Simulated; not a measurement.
# Sb2Fe4O8, r2SCAN: a self-consistent calculation at fixed positions

Program: an electronic-structure code (development build), plane waves with its own PAW datasets. The cell is a known structure type with other elements put in, at an estimated volume. It was generated, and needn't be a real material.

## Input

Lengths are in Å, energies in eV and positions fractional. Keys for the starting density, mixing and convergence are left out.

```yaml
crystal:
  lattice:
    - [0.0, 4.46647481, 4.46647481]
    - [4.46647481, 0.0, 4.46647481]
    - [4.46647481, 4.46647481, 0.0]
  atoms:
    - { symbol: Sb, position: [0.0, 0.0, 0.0] }
    - { symbol: Sb, position: [0.25, 0.25, 0.25] }
    - { symbol: Fe, position: [0.625, 0.625, 0.625] }
    - { symbol: Fe, position: [0.125, 0.625, 0.625] }
    - { symbol: Fe, position: [0.625, 0.625, 0.125] }
    - { symbol: Fe, position: [0.625, 0.125, 0.625] }
    - { symbol: O, position: [0.38, 0.38, 0.38] }
    - { symbol: O, position: [0.39, 0.87, 0.87] }
    - { symbol: O, position: [0.38, 0.38, 0.86] }
    - { symbol: O, position: [0.87, 0.39, 0.87] }
    - { symbol: O, position: [0.86, 0.38, 0.38] }
    - { symbol: O, position: [0.87, 0.87, 0.87] }
    - { symbol: O, position: [0.38, 0.86, 0.38] }
    - { symbol: O, position: [0.87, 0.87, 0.39] }
kpoints:
  mp_grid: { grid: [4, 4, 4], shift: [0.0, 0.0, 0.0] }
magnetization:
  spin_polarized: false
scf:
  occupations: { method: cold, width: 0.0987 }
  lower_state_search: "off"
hamiltonian:
  pseudopotentials: { kind: paw }
  xc: r2scan
basis:
  ecutwfc: 500
```

## Result

- Free energy: -35479.3049 eV per cell, -2534.2361 eV per atom (its zero depends on the PAW datasets)
- Energy extrapolated to zero smearing: -35479.2979 eV per cell
- Valence electrons: 142
- k-points at the start of the run: 8
- Spin: not polarised

Electrons near each atom are the smooth valence density's integral over a sphere (radii in Å: Sb 1.40, Fe 1.40, O 0.95). The spheres may overlap, only waves up to 11 Å⁻¹ are summed, and the values aren't ionic charges.

| Atom | Electrons |
|---|---|
| Sb 1 | 13.38 |
| Sb 2 | 13.38 |
| Fe 3 | 15.32 |
| Fe 4 | 15.32 |
| Fe 5 | 15.32 |
| Fe 6 | 15.32 |
| O 7 | 5.66 |
| O 8 | 5.66 |
| O 9 | 5.66 |
| O 10 | 5.66 |
| O 11 | 5.66 |
| O 12 | 5.66 |
| O 13 | 5.66 |
| O 14 | 5.66 |

Long-wave Fourier components of the smooth valence density, as its integral over the cell times exp(-iG·r), in electrons:

| h k l | d, Å | Re | Im |
|---|---|---|---|
| 0 0 1 | 5.157 | -9.31 | 9.31 |
| 0 1 0 | 5.157 | -9.31 | 9.31 |
| 1 0 0 | 5.157 | -9.31 | 9.31 |
| 1 1 1 | 5.157 | -9.31 | -9.31 |
| 0 1 -1 | 3.158 | 18.2 | 0.00 |
| 1 0 -1 | 3.158 | 18.2 | 0.00 |
| 1 1 2 | 3.158 | 18.2 | 0.00 |
| 1 2 1 | 3.158 | 18.2 | 0.00 |
| 1 -1 0 | 3.158 | 18.2 | 0.00 |
| 2 1 1 | 3.158 | 18.2 | 0.00 |
| 0 1 2 | 2.693 | 22.8 | 22.8 |
| 0 2 1 | 2.693 | 22.8 | 22.8 |
| 1 0 2 | 2.693 | 22.8 | 22.8 |
| 1 1 -1 | 2.693 | 22.8 | -22.8 |

This state isn't known to be the ground state.
